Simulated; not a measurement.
# CeCu2Si2Al2P2O8, PBE: a self-consistent calculation at fixed positions

Program: an electronic-structure code (development build), plane waves with its own PAW datasets. The cell is a stack of two films. It was generated, and needn't be a real material.

## Input

Lengths are in Å, energies in eV and positions fractional. Keys for the starting density, mixing and convergence are left out.

```yaml
crystal:
  lattice:
    - [5.453276, 0.01493, 0.036258]
    - [-2.013726, -4.171442, -0.011409]
    - [0.086535, -0.005965, 13.124496]
  atoms:
    - { symbol: Ce, position: [0.432738, 0.417754, 0.256686] }
    - { symbol: Cu, position: [0.850938, 0.119299, 0.180067] }
    - { symbol: Cu, position: [0.705858, 0.546884, 0.033252] }
    - { symbol: Si, position: [0.487166, 0.959824, 0.071287] }
    - { symbol: Si, position: [0.076893, 0.742856, 0.145426] }
    - { symbol: Al, position: [0.059942, 0.548271, 0.894952] }
    - { symbol: Al, position: [0.801547, 0.854946, 0.567018] }
    - { symbol: P, position: [0.143313, 0.529626, 0.488594] }
    - { symbol: P, position: [0.734544, 0.886706, 0.811519] }
    - { symbol: O, position: [0.09611, 0.534114, 0.37471] }
    - { symbol: O, position: [0.760846, 0.868349, 0.697464] }
    - { symbol: O, position: [0.402771, 0.737835, 0.833894] }
    - { symbol: O, position: [0.456737, 0.656018, 0.511134] }
    - { symbol: O, position: [0.890178, 0.213806, 0.838866] }
    - { symbol: O, position: [0.993991, 0.198692, 0.516257] }
    - { symbol: O, position: [0.880473, 0.730013, 0.867148] }
    - { symbol: O, position: [0.995292, 0.667521, 0.543654] }
kpoints:
  mp_grid: { grid: [4, 4, 2], shift: [0.0, 0.0, 0.0] }
magnetization:
  spin_polarized: false
scf:
  occupations: { method: fermi_dirac }
  lower_state_search: "off"
hamiltonian:
  pseudopotentials: { kind: paw }
  xc: pbe
basis:
  ecutwfc: 420
```

## Result

- Free energy: -28228.5800 eV per cell, -1660.5047 eV per atom (its zero depends on the PAW datasets)
- Energy extrapolated to zero smearing: -28228.3924 eV per cell
- Valence electrons: 122
- k-points at the start of the run: 20
- Spin: not polarised

Electrons near each atom are the smooth valence density's integral over a sphere (radii in Å: Ce 1.40, Cu 1.40, Si 1.40, Al 1.40, P 1.39, O 0.95). The spheres may overlap, only waves up to 11 Å⁻¹ are summed, and the values aren't ionic charges.

| Atom | Electrons |
|---|---|
| Ce 1 | 9.24 |
| Cu 2 | 18.53 |
| Cu 3 | 18.49 |
| Si 4 | 3.40 |
| Si 5 | 3.39 |
| Al 6 | 4.63 |
| Al 7 | 4.98 |
| P 8 | 10.97 |
| P 9 | 10.26 |
| O 10 | 5.87 |
| O 11 | 6.03 |
| O 12 | 5.81 |
| O 13 | 5.90 |
| O 14 | 6.20 |
| O 15 | 6.19 |
| O 16 | 6.12 |
| O 17 | 6.18 |

Long-wave Fourier components of the smooth valence density, as its integral over the cell times exp(-iG·r), in electrons:

| h k l | d, Å | Re | Im |
|---|---|---|---|
| 0 0 1 | 13.124 | 14.8 | -11.4 |
| 0 0 2 | 6.562 | 5.16 | -9.15 |
| 1 0 0 | 4.904 | 15.7 | 32.1 |
| 1 0 1 | 4.613 | -9.97 | 27.0 |
| 1 0 -1 | 4.575 | -6.73 | 26.8 |
| 0 0 3 | 4.375 | -30.0 | 2.84 |
| 1 -1 0 | 4.211 | 8.05 | 20.5 |
| 0 1 0 | 4.166 | -14.0 | 10.3 |
| 1 -1 1 | 4.021 | 8.80 | -13.5 |
| 1 -1 -1 | 3.998 | 4.58 | -15.3 |
| 0 1 1 | 3.972 | -20.5 | 4.27 |
| 0 1 -1 | 3.970 | 19.9 | -6.49 |
| 1 0 2 | 3.952 | 17.9 | -0.56 |
| 1 0 -2 | 3.905 | -16.7 | 0.91 |

This state isn't known to be the ground state.
